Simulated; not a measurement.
# HgI, r2SCAN: a self-consistent calculation at fixed positions

Program: an electronic-structure code (development build), plane waves with its own PAW datasets. The cell is a known structure type with other elements put in, at an estimated volume. It was generated, and needn't be a real material.

## Input

Lengths are in Å, energies in eV and positions fractional. Keys for the starting density, mixing and convergence are left out.

```yaml
crystal:
  lattice:
    - [0.0, 3.375034, 3.375034]
    - [3.375034, 0.0, 3.375034]
    - [3.375034, 3.375034, 0.0]
  atoms:
    - { symbol: Hg, position: [0.0, 0.0, 0.0] }
    - { symbol: I, position: [0.25, 0.25, 0.25] }
kpoints:
  mp_grid: { grid: [5, 5, 5], shift: [0.0, 0.0, 0.0] }
magnetization:
  spin_polarized: false
scf:
  occupations: { method: fermi_dirac, width: 0.0421 }
  lower_state_search: "off"
hamiltonian:
  pseudopotentials: { kind: paw }
  xc: r2scan
basis:
  ecutwfc: 500
```

## Result

- Free energy: -21355.4572 eV per cell, -10677.7286 eV per atom (its zero depends on the PAW datasets)
- Energy extrapolated to zero smearing: -21355.4477 eV per cell
- Valence electrons: 37
- k-points at the start of the run: 10
- Spin: not polarised

Electrons near each atom are the smooth valence density's integral over a sphere (radii in Å: Hg 1.40, I 1.40). The spheres may overlap, only waves up to 11 Å⁻¹ are summed, and the values aren't ionic charges.

| Atom | Electrons |
|---|---|
| Hg 1 | 18.58 |
| I 2 | 15.08 |

Long-wave Fourier components of the smooth valence density, as the integral over the cell of the density times exp(-iG·r), in electrons:

| h k l | d, Å | Re | Im |
|---|---|---|---|
| 0 0 1 | 3.897 | 14.9 | -12.2 |
| 0 1 0 | 3.897 | 14.9 | -12.2 |
| 1 0 0 | 3.897 | 14.9 | -12.2 |
| 1 1 1 | 3.897 | 14.9 | 12.2 |
| 0 1 1 | 3.375 | 2.61 | 0.00 |
| 1 0 1 | 3.375 | 2.61 | 0.00 |
| 1 1 0 | 3.375 | 2.61 | 0.00 |
| 1 2 1 | 2.386 | 18.0 | 0.00 |
| 2 1 1 | 2.386 | 18.0 | 0.00 |
| 0 1 -1 | 2.386 | 18.0 | 0.00 |
| 1 0 -1 | 2.386 | 18.0 | 0.00 |
| 1 1 2 | 2.386 | 18.0 | 0.00 |
| 1 -1 0 | 2.386 | 18.0 | 0.00 |
| 1 2 2 | 2.035 | 8.01 | -6.61 |

This state isn't known to be the ground state.
